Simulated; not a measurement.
# FeSnCu2S4, r2SCAN: a self-consistent calculation at fixed positions

Program: an electronic-structure code (development build), plane waves with its own PAW datasets. The cell is a slab in vacuum. It was generated, and needn't be a real material.

## Input

Lengths are in Å, energies in eV and positions fractional. Keys for the starting density, mixing and convergence are left out.

```yaml
crystal:
  lattice:
    - [5.559247, 0.0, 0.0]
    - [2.78163, 6.141731, 0.0]
    - [0.0, 0.0, 21.17529339]
  atoms:
    - { symbol: Fe, position: [0.862644, 0.171807, 0.50314905] }
    - { symbol: Sn, position: [0.322437, 0.371117, 0.5985888] }
    - { symbol: Cu, position: [0.502614, 0.79257, 0.53975023] }
    - { symbol: Cu, position: [0.252572, 0.528664, 0.43333782] }
    - { symbol: S, position: [0.235007, 0.106371, 0.57809795] }
    - { symbol: S, position: [0.094712, 0.279429, 0.4014112] }
    - { symbol: S, position: [0.834168, 0.884707, 0.46088261] }
    - { symbol: S, position: [0.542057, 0.48394, 0.51574392] }
kpoints:
  mp_grid: { grid: [4, 3, 1], shift: [0.0, 0.5, 0.0] }
magnetization:
  spin_polarized: false
scf:
  occupations: { method: gaussian, width: 0.1994 }
  lower_state_search: "off"
hamiltonian:
  pseudopotentials: { kind: paw }
  xc: r2scan
efield:
  axis: 3
  dipole_correction: true
basis:
  ecutwfc: 500
```

## Result

- Free energy: -27405.4674 eV per cell, -3425.6834 eV per atom (its zero depends on the PAW datasets)
- Energy extrapolated to zero smearing: -27405.3779 eV per cell
- Valence electrons: 92
- k-points at the start of the run: 7
- Spin: not polarised

Electrons near each atom are the smooth valence density's integral over a sphere (radii in Å: Fe 1.40, Sn 1.40, Cu 1.40, S 1.32). The spheres may overlap, only waves up to 11 Å⁻¹ are summed, and the values aren't ionic charges.

| Atom | Electrons |
|---|---|
| Fe 1 | 15.56 |
| Sn 2 | 12.50 |
| Cu 3 | 18.66 |
| Cu 4 | 18.28 |
| S 5 | 5.69 |
| S 6 | 5.01 |
| S 7 | 5.16 |
| S 8 | 5.72 |

Long-wave Fourier components of the smooth valence density, as the integral over the cell of the density times exp(-iG·r), in electrons:

| h k l | d, Å | Re | Im |
|---|---|---|---|
| 0 0 1 | 21.175 | -84.2 | 3.74 |
| 0 0 2 | 10.588 | 63.7 | -5.93 |
| 0 0 3 | 7.058 | -37.7 | 6.01 |
| 0 1 0 | 6.142 | -12.1 | -6.46 |
| 0 1 1 | 5.899 | 11.3 | 8.81 |
| 0 1 -1 | 5.899 | 7.90 | -0.12 |
| 0 1 2 | 5.313 | -4.98 | -8.12 |
| 0 1 -2 | 5.313 | -0.79 | 9.52 |
| 0 0 4 | 5.294 | 14.1 | -4.70 |
| 1 1 0 | 5.065 | 6.14 | 4.40 |
| 1 0 0 | 5.064 | -11.0 | -18.2 |
| 1 1 1 | 4.926 | -1.70 | -5.48 |
| 1 1 -1 | 4.926 | -13.4 | 0.62 |
| 1 0 1 | 4.925 | 10.5 | 4.22 |

This state isn't known to be the ground state. Spin polarisation was switched off, and a magnetic state may lie much lower.
